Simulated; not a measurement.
# As2Mn2O7, PBE: a self-consistent calculation at fixed positions

Program: an electronic-structure code (development build), plane waves with its own PAW datasets. The cell is disordered. It was generated, and needn't be a real material.

## Input

Lengths are in Å, energies in eV and positions fractional. Keys for the starting density, mixing and convergence are left out.

```yaml
crystal:
  lattice:
    - [5.336805, -1.15034, 0.822397]
    - [-0.124583, 5.030272, 0.165063]
    - [0.287524, -0.177339, 5.403819]
  atoms:
    - { symbol: As, position: [0.84652, 0.839162, 0.923924] }
    - { symbol: As, position: [0.118103, 0.718669, 0.236905] }
    - { symbol: Mn, position: [0.932508, 0.347391, 0.662003] }
    - { symbol: Mn, position: [0.408729, 0.443008, 0.865639] }
    - { symbol: O, position: [0.475709, 0.997127, 0.982389] }
    - { symbol: O, position: [0.35961, 0.305819, 0.31671] }
    - { symbol: O, position: [0.795898, 0.183458, 0.24264] }
    - { symbol: O, position: [0.687226, 0.507893, 0.382089] }
    - { symbol: O, position: [0.409974, 0.69045, 0.473544] }
    - { symbol: O, position: [0.420894, 0.065604, 0.570054] }
    - { symbol: O, position: [0.740624, 0.883408, 0.532338] }
kpoints:
  mp_grid: { grid: [4, 4, 4], shift: [0.0, 0.5, 0.0] }
magnetization:
  spin_polarized: false
scf:
  occupations: { method: fermi_dirac }
  lower_state_search: "off"
hamiltonian:
  pseudopotentials: { kind: paw }
  xc: pbe
basis:
  ecutwfc: 420
```

## Result

- Free energy: -21450.6666 eV per cell, -1950.0606 eV per atom (its zero depends on the PAW datasets)
- Energy extrapolated to zero smearing: -21450.3404 eV per cell
- Valence electrons: 102
- k-points at the start of the run: 32
- Spin: not polarised

Electrons near each atom are the smooth valence density's integral over a sphere (radii in Å: As 1.40, Mn 1.40, O 0.95). The spheres may overlap, only waves up to 11 Å⁻¹ are summed, and the values aren't ionic charges.

| Atom | Electrons |
|---|---|
| As 1 | 13.64 |
| As 2 | 13.59 |
| Mn 3 | 13.77 |
| Mn 4 | 13.76 |
| O 5 | 5.34 |
| O 6 | 5.25 |
| O 7 | 5.25 |
| O 8 | 5.29 |
| O 9 | 5.29 |
| O 10 | 5.22 |
| O 11 | 5.30 |

Long-wave Fourier components of the smooth valence density, as its integral over the cell times exp(-iG·r), in electrons:

| h k l | d, Å | Re | Im |
|---|---|---|---|
| 0 0 1 | 5.291 | -1.74 | 3.01 |
| 1 0 0 | 5.254 | -1.30 | 5.26 |
| 0 1 0 | 4.897 | -7.69 | 4.75 |
| 1 0 1 | 4.200 | -7.18 | -4.27 |
| 1 -1 0 | 4.086 | 0.72 | 2.51 |
| 0 1 1 | 3.683 | 14.6 | 4.73 |
| 0 1 -1 | 3.511 | -5.09 | 9.54 |
| 1 -1 1 | 3.449 | 1.38 | 6.88 |
| 1 0 -1 | 3.386 | 7.16 | 1.05 |
| 1 1 0 | 3.228 | 0.78 | 16.0 |
| 1 -1 -1 | 3.055 | 24.0 | -13.6 |
| 1 1 1 | 2.979 | 8.41 | 9.42 |
| 0 0 2 | 2.646 | -1.72 | 10.8 |
| 2 0 0 | 2.627 | 4.66 | 25.8 |

This state isn't known to be the ground state.
